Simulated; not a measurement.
# Zn2Au8Ca2, LDA: a self-consistent calculation at fixed positions

Program: an electronic-structure code (development build), plane waves with its own PAW datasets. The cell is a known structure type with other elements put in, at an estimated volume. It was generated, and needn't be a real material.

## Input

Lengths are in Å, energies in eV and positions fractional. Keys for the starting density, mixing and convergence are left out.

```yaml
crystal:
  lattice:
    - [0.0, 6.004836, 0.0]
    - [6.004836, 0.0, 0.0]
    - [3.002418, 3.002418, -6.211277]
  atoms:
    - { symbol: Zn, position: [0.0, 0.0, 0.0] }
    - { symbol: Zn, position: [0.75, 0.25, 0.5] }
    - { symbol: Au, position: [0.252, 0.357, 0.816] }
    - { symbol: Au, position: [0.107, 0.182, 0.316] }
    - { symbol: Au, position: [0.932, 0.827, 0.816] }
    - { symbol: Au, position: [0.577, 0.502, 0.316] }
    - { symbol: Au, position: [0.498, 0.893, 0.684] }
    - { symbol: Au, position: [0.643, 0.068, 0.184] }
    - { symbol: Au, position: [0.818, 0.423, 0.684] }
    - { symbol: Au, position: [0.173, 0.748, 0.184] }
    - { symbol: Ca, position: [0.5, 0.5, 0.0] }
    - { symbol: Ca, position: [0.25, 0.75, 0.5] }
kpoints:
  mp_grid: { grid: [4, 4, 3], shift: [0.5, 0.5, 0.0] }
magnetization:
  spin_polarized: false
scf:
  occupations: { method: fermi_dirac }
  lower_state_search: "off"
hamiltonian:
  pseudopotentials: { kind: paw }
  xc: lda
basis:
  ecutwfc: 420
```

## Result

- Free energy: -112951.5763 eV per cell, -9412.6314 eV per atom (its zero depends on the PAW datasets)
- Energy extrapolated to zero smearing: -112951.5173 eV per cell
- Valence electrons: 196
- k-points at the start of the run: 24
- Spin: not polarised

Electrons near each atom are the smooth valence density's integral over a sphere (radii in Å: Zn 1.40, Au 1.40, Ca 1.40). The spheres may overlap, only waves up to 11 Å⁻¹ are summed, and the values aren't ionic charges.

| Atom | Electrons |
|---|---|
| Zn 1 | 12.82 |
| Zn 2 | 12.82 |
| Au 3 | 18.00 |
| Au 4 | 18.01 |
| Au 5 | 18.01 |
| Au 6 | 18.00 |
| Au 7 | 18.00 |
| Au 8 | 18.01 |
| Au 9 | 18.01 |
| Au 10 | 18.00 |
| Ca 11 | 9.13 |
| Ca 12 | 9.13 |

Long-wave Fourier components of the smooth valence density, as its integral over the cell times exp(-iG·r), in electrons:

| h k l | d, Å | Re | Im |
|---|---|---|---|
| 0 1 0 | 5.406 | 3.32 | -3.32 |
| 0 1 1 | 5.406 | 3.32 | 3.32 |
| 1 0 0 | 5.406 | 3.32 | 3.32 |
| 1 0 1 | 5.406 | 3.32 | -3.32 |
| 1 1 0 | 3.505 | 28.7 | 0.00 |
| 1 1 2 | 3.505 | 28.7 | 0.00 |
| 1 -1 1 | 3.505 | 28.7 | 0.00 |
| 1 -1 -1 | 3.505 | 28.7 | 0.00 |
| 0 1 2 | 3.409 | 17.0 | -17.0 |
| 0 1 -1 | 3.409 | 17.0 | 17.0 |
| 1 0 2 | 3.409 | 17.0 | 17.0 |
| 1 0 -1 | 3.409 | 17.0 | -17.0 |
| 0 0 2 | 3.106 | -36.3 | 0.00 |
| 0 2 1 | 3.002 | -37.7 | 0.00 |

This state isn't known to be the ground state.
